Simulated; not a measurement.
# Gd4Ni4, PBE: a self-consistent calculation at fixed positions

Program: an electronic-structure code (development build), plane waves with its own PAW datasets. The cell matches entry 1539780 of the Crystallography Open Database, at 1.018 times its volume per atom.

## Input

Lengths are in Å, energies in eV and positions fractional. Keys for the starting density, mixing and convergence are left out.

```yaml
crystal:
  lattice:
    - [3.80101351, 10.42813792, 0.0]
    - [1.90050676, -5.21406896, 0.0]
    - [0.0, 0.0, -4.24671203]
  atoms:
    - { symbol: Gd, position: [0.07, 0.86, 0.75], spin: 7.0 }
    - { symbol: Gd, position: [0.57, 0.86, 0.75], spin: -7.0 }
    - { symbol: Gd, position: [0.43, 0.14, 0.25], spin: 7.0 }
    - { symbol: Gd, position: [0.93, 0.14, 0.25], spin: -7.0 }
    - { symbol: Ni, position: [0.214, 0.572, 0.75], spin: 2.0 }
    - { symbol: Ni, position: [0.714, 0.572, 0.75], spin: -2.0 }
    - { symbol: Ni, position: [0.286, 0.428, 0.25], spin: 2.0 }
    - { symbol: Ni, position: [0.786, 0.428, 0.25], spin: -2.0 }
kpoints:
  mp_grid: { grid: [3, 5, 4], shift: [0.5, 0.5, 0.5] }
magnetization:
  spin_polarized: true
scf:
  occupations: { method: fermi_dirac }
hamiltonian:
  pseudopotentials: { kind: paw }
  xc: pbe
basis:
  ecutwfc: 420
```

## Result

- Free energy: -60691.1879 eV per cell, -7586.3985 eV per atom (its zero depends on the PAW datasets)
- Energy extrapolated to zero smearing: -60691.0833 eV per cell
- Valence electrons: 144
- k-points at the start of the run: 16
- Spin: collinear
- Total spin moment of the cell: about 0.0 μB

Electrons near each atom are the smooth valence density's integral over a sphere (radii in Å: Gd 1.40, Ni 1.38). The spheres may overlap, only waves up to 11 Å⁻¹ are summed, and the values aren't ionic charges. The spin moments are the program's own, from other spheres that don't overlap.

| Atom | Electrons | Spin moment, μB |
|---|---|---|
| Gd 1 | 15.69 | 6.99 |
| Gd 2 | 15.69 | -6.99 |
| Gd 3 | 15.69 | 6.99 |
| Gd 4 | 15.69 | -6.99 |
| Ni 5 | 17.60 | -0.04 |
| Ni 6 | 17.60 | 0.04 |
| Ni 7 | 17.60 | -0.04 |
| Ni 8 | 17.60 | 0.04 |

Long-wave Fourier components of the smooth valence density, as its integral over the cell times exp(-iG·r), in electrons:

| h k l | d, Å | Re | Im |
|---|---|---|---|
| 2 -1 0 | 5.214 | 29.5 | 0.00 |
| 0 1 0 | 3.571 | -22.6 | 0.00 |
| 2 0 0 | 3.571 | -22.6 | 0.00 |
| 2 -1 1 | 3.293 | -0.72 | 0.00 |
| 2 -1 -1 | 3.293 | 0.72 | 0.00 |
| 0 1 1 | 2.733 | -52.1 | 0.00 |
| 0 1 -1 | 2.733 | 52.1 | 0.00 |
| 2 0 1 | 2.733 | 52.1 | 0.00 |
| 2 0 -1 | 2.733 | -52.1 | 0.00 |
| 4 -2 0 | 2.607 | -46.1 | 0.00 |
| 2 -2 0 | 2.565 | -41.9 | 0.00 |
| 4 -1 0 | 2.565 | -41.9 | 0.00 |
| 4 -2 1 | 2.222 | -55.1 | 0.00 |
| 4 -2 -1 | 2.222 | 55.1 | 0.00 |

This state isn't known to be the ground state.
